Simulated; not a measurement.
# P2Ba3O8, r2SCAN: a self-consistent calculation at fixed positions

Program: an electronic-structure code (development build), plane waves with its own PAW datasets. The cell is disordered. It was generated, and needn't be a real material.

## Input

Lengths are in Å, energies in eV and positions fractional. Keys for the starting density, mixing and convergence are left out.

```yaml
crystal:
  lattice:
    - [5.610068, 0.435072, -0.722665]
    - [-0.010293, 6.140736, -0.730564]
    - [0.826274, -1.038593, 6.307834]
  atoms:
    - { symbol: P, position: [0.565161, 0.870709, 0.312436] }
    - { symbol: P, position: [0.712739, 0.342409, 0.798133] }
    - { symbol: Ba, position: [0.937513, 0.160741, 0.363112] }
    - { symbol: Ba, position: [0.705407, 0.849529, 0.760755] }
    - { symbol: Ba, position: [0.391749, 0.437397, 0.228851] }
    - { symbol: O, position: [0.290022, 0.28997, 0.800589] }
    - { symbol: O, position: [0.396732, 0.143593, 0.527546] }
    - { symbol: O, position: [0.991129, 0.428531, 0.994243] }
    - { symbol: O, position: [0.7273, 0.615366, 0.060972] }
    - { symbol: O, position: [0.096719, 0.071209, 0.733215] }
    - { symbol: O, position: [0.413583, 0.509161, 0.718527] }
    - { symbol: O, position: [0.00283, 0.726471, 0.109723] }
    - { symbol: O, position: [0.210997, 0.845057, 0.50221] }
kpoints:
  mp_grid: { grid: [3, 3, 3], shift: [0.0, 0.5, 0.0] }
magnetization:
  spin_polarized: false
scf:
  occupations: { method: fermi_dirac }
  lower_state_search: "off"
hamiltonian:
  pseudopotentials: { kind: paw }
  xc: r2scan
basis:
  ecutwfc: 500
```

## Result

- Free energy: -23941.1065 eV per cell, -1841.6236 eV per atom (its zero depends on the PAW datasets)
- Energy extrapolated to zero smearing: -23940.9788 eV per cell
- Valence electrons: 88
- k-points at the start of the run: 14
- Spin: not polarised

Electrons near each atom are the smooth valence density's integral over a sphere (radii in Å: P 1.39, Ba 1.40, O 0.95). The spheres may overlap, only waves up to 11 Å⁻¹ are summed, and the values aren't ionic charges.

| Atom | Electrons |
|---|---|
| P 1 | 4.53 |
| P 2 | 4.56 |
| Ba 3 | 7.44 |
| Ba 4 | 7.39 |
| Ba 5 | 7.42 |
| O 6 | 5.35 |
| O 7 | 5.51 |
| O 8 | 5.48 |
| O 9 | 5.58 |
| O 10 | 5.41 |
| O 11 | 5.48 |
| O 12 | 5.42 |
| O 13 | 5.40 |

Long-wave Fourier components of the smooth valence density, as the integral over the cell of the density times exp(-iG·r), in electrons:

| h k l | d, Å | Re | Im |
|---|---|---|---|
| 0 0 1 | 6.195 | 0.21 | 6.55 |
| 0 1 0 | 5.920 | -3.23 | -3.61 |
| 1 0 0 | 5.650 | 0.37 | -4.50 |
| 0 1 -1 | 5.029 | -25.4 | 1.41 |
| 1 1 0 | 4.285 | -3.25 | -0.18 |
| 1 0 1 | 4.206 | 12.1 | 7.07 |
| 1 0 -1 | 4.144 | 4.11 | 15.1 |
| 1 -1 0 | 3.914 | 15.0 | -1.77 |
| 1 1 -1 | 3.883 | -12.4 | 3.69 |
| 0 1 1 | 3.789 | -11.1 | 7.37 |
| 1 -1 1 | 3.642 | 1.41 | 8.38 |
| 1 1 1 | 3.249 | -8.20 | -0.25 |
| 0 1 -2 | 3.121 | -9.19 | -0.02 |
| 0 0 2 | 3.098 | -5.13 | -3.26 |

This state isn't known to be the ground state.
